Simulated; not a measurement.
# LaO2Ni, ωPBEh: a self-consistent calculation at fixed positions

Program: an electronic-structure code (development build), plane waves with its own PAW datasets. The cell is a known structure type with other elements put in, at an estimated volume. It was generated, and needn't be a real material.

## Input

Lengths are in Å, energies in eV and positions fractional. Keys for the starting density, mixing and convergence are left out.

```yaml
crystal:
  lattice:
    - [4.00974136, 0.0, 0.0]
    - [0.0, 4.00974136, 0.0]
    - [0.0, 0.0, 3.35542789]
  atoms:
    - { symbol: La, position: [0.5, 0.5, 0.5] }
    - { symbol: O, position: [0.5, 0.0, 0.0] }
    - { symbol: O, position: [0.0, 0.5, 0.0] }
    - { symbol: Ni, position: [0.0, 0.0, 0.0], spin: 2.0 }
kpoints:
  mp_grid: { grid: [5, 5, 5], shift: [0, 0, 0] }
magnetization:
  spin_polarized: true
scf:
  occupations: { method: fermi_dirac }
hamiltonian:
  pseudopotentials: { kind: paw }
  xc: wpbeh
basis:
  ecutwfc: 420
```

## Result

- Free energy: -13227.8376 eV per cell, -3306.9594 eV per atom (its zero depends on the PAW datasets)
- Energy extrapolated to zero smearing: -13227.8350 eV per cell
- Valence electrons: 41
- k-points at the start of the run: 18
- Spin: collinear
- Total spin moment of the cell: about 1.0 μB

Electrons near each atom are the smooth valence density's integral over a sphere (radii in Å: La 1.40, O 0.95, Ni 1.38). The spheres may overlap, only waves up to 11 Å⁻¹ are summed, and the values aren't ionic charges. The spin moments are the program's own, from other spheres that don't overlap.

| Atom | Electrons | Spin moment, μB |
|---|---|---|
| La 1 | 8.12 | -0.02 |
| O 2 | 5.73 | 0.05 |
| O 3 | 5.73 | 0.05 |
| Ni 4 | 17.90 | 1.04 |

Long-wave Fourier components of the smooth valence density, as its integral over the cell times exp(-iG·r), in electrons:

| h k l | d, Å | Re | Im |
|---|---|---|---|
| 0 1 0 | 4.010 | 9.30 | 0.00 |
| 1 0 0 | 4.010 | 9.30 | 0.00 |
| 0 0 1 | 3.355 | 19.2 | 0.00 |
| 1 1 0 | 2.835 | 8.13 | 0.00 |
| 1 -1 0 | 2.835 | 8.13 | 0.00 |
| 0 1 1 | 2.573 | 15.5 | 0.00 |
| 0 1 -1 | 2.573 | 15.5 | 0.00 |
| 1 0 1 | 2.573 | 15.5 | 0.00 |
| 1 0 -1 | 2.573 | 15.5 | 0.00 |
| 1 1 1 | 2.166 | 2.58 | 0.00 |
| 1 1 -1 | 2.166 | 2.58 | 0.00 |
| 1 -1 1 | 2.166 | 2.58 | 0.00 |
| 1 -1 -1 | 2.166 | 2.58 | 0.00 |
| 0 2 0 | 2.005 | 18.2 | 0.00 |

This state isn't known to be the ground state.
